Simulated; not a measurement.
# LuFeMnO4, PBE: a self-consistent calculation at fixed positions

Program: an electronic-structure code (development build), plane waves with its own PAW datasets. The cell is a crystal's, with a point defect. It was generated, and needn't be a real material. It carries a charge of +1 e.

## Input

Lengths are in Å, energies in eV and positions fractional. Keys for the starting density, mixing and convergence are left out.

```yaml
crystal:
  lattice:
    - [3.383249, -0.042943, 0.026577]
    - [-1.728814, 2.893076, -0.037849]
    - [0.089885, -1.983859, 8.24053]
  atoms:
    - { symbol: Lu, position: [0.000296, 0.035881, 0.999409] }
    - { symbol: Fe, position: [0.246847, 0.438914, 0.65039] }
    - { symbol: Mn, position: [0.791854, 0.585051, 0.348781] }
    - { symbol: O, position: [0.110315, 0.25158, 0.379384] }
    - { symbol: O, position: [0.8506, 0.72328, 0.610333] }
    - { symbol: O, position: [0.263424, 0.55197, 0.867105] }
    - { symbol: O, position: [0.689049, 0.402797, 0.127577] }
kpoints:
  mp_grid: { grid: [6, 6, 3], shift: [0.5, 0.5, 0.5] }
magnetization:
  spin_polarized: true
  magnetic_field: 31.22
scf:
  occupations: { method: fermi_dirac }
hamiltonian:
  pseudopotentials: { kind: paw }
  xc: pbe
total_charge: 1
basis:
  ecutwfc: 420
```

## Result

- Free energy: -25398.8450 eV per cell, -3628.4064 eV per atom (its zero depends on the PAW datasets)
- Energy extrapolated to zero smearing: -25398.8175 eV per cell
- Valence electrons: 79
- k-points at the start of the run: 54
- Spin: collinear
- Total spin moment of the cell: about 8.5 μB

Electrons near each atom are the smooth valence density's integral over a sphere (radii in Å: Lu 1.40, Fe 1.40, Mn 1.40, O 0.95). The spheres may overlap, only waves up to 11 Å⁻¹ are summed, and the values aren't ionic charges. The spin moments are the program's own, from other spheres that don't overlap.

| Atom | Electrons | Spin moment, μB |
|---|---|---|
| Lu 1 | 23.17 | 0.03 |
| Fe 2 | 16.15 | 3.42 |
| Mn 3 | 15.04 | 3.02 |
| O 4 | 5.69 | 0.10 |
| O 5 | 5.71 | 0.28 |
| O 6 | 5.80 | 0.16 |
| O 7 | 5.79 | 0.06 |

Long-wave Fourier components of the smooth valence density, as the integral over the cell of the density times exp(-iG·r), in electrons:

| h k l | d, Å | Re | Im |
|---|---|---|---|
| 0 0 1 | 8.223 | 5.72 | 0.72 |
| 0 0 2 | 4.111 | 12.6 | -0.81 |
| 1 -1 0 | 2.919 | 27.0 | 4.62 |
| 1 -1 1 | 2.881 | -11.3 | 4.18 |
| 1 0 0 | 2.864 | 23.5 | -0.91 |
| 0 1 -1 | 2.857 | 23.6 | -3.11 |
| 1 0 -1 | 2.804 | -9.23 | 1.59 |
| 0 1 0 | 2.786 | -10.7 | -3.88 |
| 0 0 3 | 2.741 | 33.9 | 0.76 |
| 1 -1 -1 | 2.636 | 23.6 | 1.99 |
| 0 1 -2 | 2.619 | 25.3 | -5.07 |
| 1 0 1 | 2.616 | 26.5 | -1.52 |
| 1 -1 2 | 2.555 | 17.7 | 1.47 |
| 1 0 -2 | 2.483 | 19.7 | -3.03 |

This state isn't known to be the ground state.
